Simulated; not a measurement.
# I6Zr2, a composed functional: a self-consistent calculation at fixed positions

Program: an electronic-structure code (development build), plane waves with its own PAW datasets. The cell is disordered. It was generated, and needn't be a real material.

## Input

Lengths are in Å, energies in eV and positions fractional. Keys for the starting density, mixing and convergence are left out.

```yaml
crystal:
  lattice:
    - [6.968265, -0.499311, -0.462635]
    - [0.208315, 7.083301, 0.090606]
    - [-0.613843, 1.305744, 7.154561]
  atoms:
    - { symbol: I, position: [0.344695, 0.749345, 0.706083] }
    - { symbol: I, position: [0.805498, 0.131223, 0.000992] }
    - { symbol: I, position: [0.518692, 0.343017, 0.599665] }
    - { symbol: I, position: [0.03156, 0.329332, 0.622704] }
    - { symbol: I, position: [0.835083, 0.82194, 0.526518] }
    - { symbol: I, position: [0.226583, 0.857686, 0.225265] }
    - { symbol: Zr, position: [0.263563, 0.378267, 0.113731] }
    - { symbol: Zr, position: [0.766271, 0.615289, 0.091961] }
kpoints:
  mp_grid: { grid: [3, 3, 3], shift: [0.0, 0.5, 0.5] }
magnetization:
  spin_polarized: false
scf:
  occupations: { method: fermi_dirac }
  lower_state_search: "off"
hamiltonian:
  pseudopotentials: { kind: paw }
  xc: { exchange: r2scan, correlation: pbe }
basis:
  ecutwfc: 500
```

## Result

- Free energy: -53550.2251 eV per cell, -6693.7781 eV per atom (its zero depends on the PAW datasets)
- Energy extrapolated to zero smearing: -53550.0817 eV per cell
- Valence electrons: 126
- k-points at the start of the run: 14
- Spin: not polarised

Electrons near each atom are the smooth valence density's integral over a sphere (radii in Å: I 1.40, Zr 1.40). The spheres may overlap, only waves up to 11 Å⁻¹ are summed, and the values aren't ionic charges.

| Atom | Electrons |
|---|---|
| I 1 | 14.96 |
| I 2 | 15.02 |
| I 3 | 14.97 |
| I 4 | 14.98 |
| I 5 | 15.00 |
| I 6 | 15.01 |
| Zr 7 | 9.45 |
| Zr 8 | 9.46 |

Long-wave Fourier components of the smooth valence density, as the integral over the cell of the density times exp(-iG·r), in electrons:

| h k l | d, Å | Re | Im |
|---|---|---|---|
| 0 0 1 | 7.079 | -9.12 | 9.66 |
| 0 1 0 | 6.959 | -3.79 | 3.36 |
| 1 0 0 | 6.909 | 6.61 | -1.47 |
| 0 1 1 | 5.495 | 15.5 | -15.6 |
| 1 0 -1 | 5.382 | 6.24 | 10.6 |
| 1 -1 0 | 4.935 | 0.11 | 8.41 |
| 1 1 0 | 4.872 | 16.8 | 3.03 |
| 1 -1 -1 | 4.606 | 7.39 | 13.7 |
| 1 0 1 | 4.599 | -2.36 | -3.34 |
| 0 1 -1 | 4.560 | -3.88 | 2.85 |
| 1 1 1 | 4.050 | 9.36 | -2.10 |
| 1 1 -1 | 3.978 | 7.29 | -8.47 |
| 1 -1 1 | 3.654 | -26.5 | 3.03 |
| 0 0 2 | 3.540 | 9.36 | -49.0 |

This state isn't known to be the ground state.
